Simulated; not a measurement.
# SeRb2Cl6, PBE: a self-consistent calculation at fixed positions

Program: an electronic-structure code (development build), plane waves with its own PAW datasets. The cell is a known structure type with other elements put in, at an estimated volume. It was generated, and needn't be a real material.

## Input

Lengths are in Å, energies in eV and positions fractional. Keys for the starting density, mixing and convergence are left out.

```yaml
crystal:
  lattice:
    - [0.0, 5.006265, 5.006265]
    - [5.006265, 0.0, 5.006265]
    - [5.006265, 5.006265, 0.0]
  atoms:
    - { symbol: Se, position: [0.0, 0.0, 0.0] }
    - { symbol: Rb, position: [0.25, 0.25, 0.25] }
    - { symbol: Rb, position: [0.75, 0.75, 0.75] }
    - { symbol: Cl, position: [0.755, 0.245, 0.245] }
    - { symbol: Cl, position: [0.245, 0.755, 0.245] }
    - { symbol: Cl, position: [0.245, 0.755, 0.755] }
    - { symbol: Cl, position: [0.755, 0.245, 0.755] }
    - { symbol: Cl, position: [0.245, 0.245, 0.755] }
    - { symbol: Cl, position: [0.755, 0.755, 0.245] }
kpoints:
  mp_grid: { grid: [3, 3, 3], shift: [0.0, 0.0, 0.0] }
magnetization:
  spin_polarized: false
scf:
  occupations: { method: fermi_dirac, width: 0.0225 }
  lower_state_search: "off"
hamiltonian:
  pseudopotentials: { kind: paw }
  xc: pbe
basis:
  ecutwfc: 420
```

## Result

- Free energy: -18490.9158 eV per cell, -2054.5462 eV per atom (its zero depends on the PAW datasets)
- Energy extrapolated to zero smearing: -18490.9158 eV per cell
- Valence electrons: 76
- k-points at the start of the run: 4
- Spin: not polarised

Electrons near each atom are the smooth valence density's integral over a sphere (radii in Å: Se 1.40, Rb 1.40, Cl 1.28). The spheres may overlap, only waves up to 11 Å⁻¹ are summed, and the values aren't ionic charges.

| Atom | Electrons |
|---|---|
| Se 1 | 14.73 |
| Rb 2 | 7.45 |
| Rb 3 | 7.45 |
| Cl 4 | 6.16 |
| Cl 5 | 6.16 |
| Cl 6 | 6.16 |
| Cl 7 | 6.16 |
| Cl 8 | 6.16 |
| Cl 9 | 6.16 |

Long-wave Fourier components of the smooth valence density, as its integral over the cell times exp(-iG·r), in electrons:

| h k l | d, Å | Re | Im |
|---|---|---|---|
| 0 0 1 | 5.781 | 15.0 | 0.00 |
| 0 1 0 | 5.781 | 15.0 | 0.00 |
| 1 0 0 | 5.781 | 15.0 | 0.00 |
| 1 1 1 | 5.781 | 15.0 | 0.00 |
| 0 1 1 | 5.006 | 11.4 | 0.00 |
| 1 0 1 | 5.006 | 11.4 | 0.00 |
| 1 1 0 | 5.006 | 11.4 | 0.00 |
| 0 1 -1 | 3.540 | 13.0 | 0.00 |
| 1 0 -1 | 3.540 | 13.0 | 0.00 |
| 1 1 2 | 3.540 | 13.0 | 0.00 |
| 1 2 1 | 3.540 | 13.0 | 0.00 |
| 1 -1 0 | 3.540 | 13.0 | 0.00 |
| 2 1 1 | 3.540 | 13.0 | 0.00 |
| 0 1 2 | 3.019 | 10.4 | 0.00 |

This state isn't known to be the ground state.
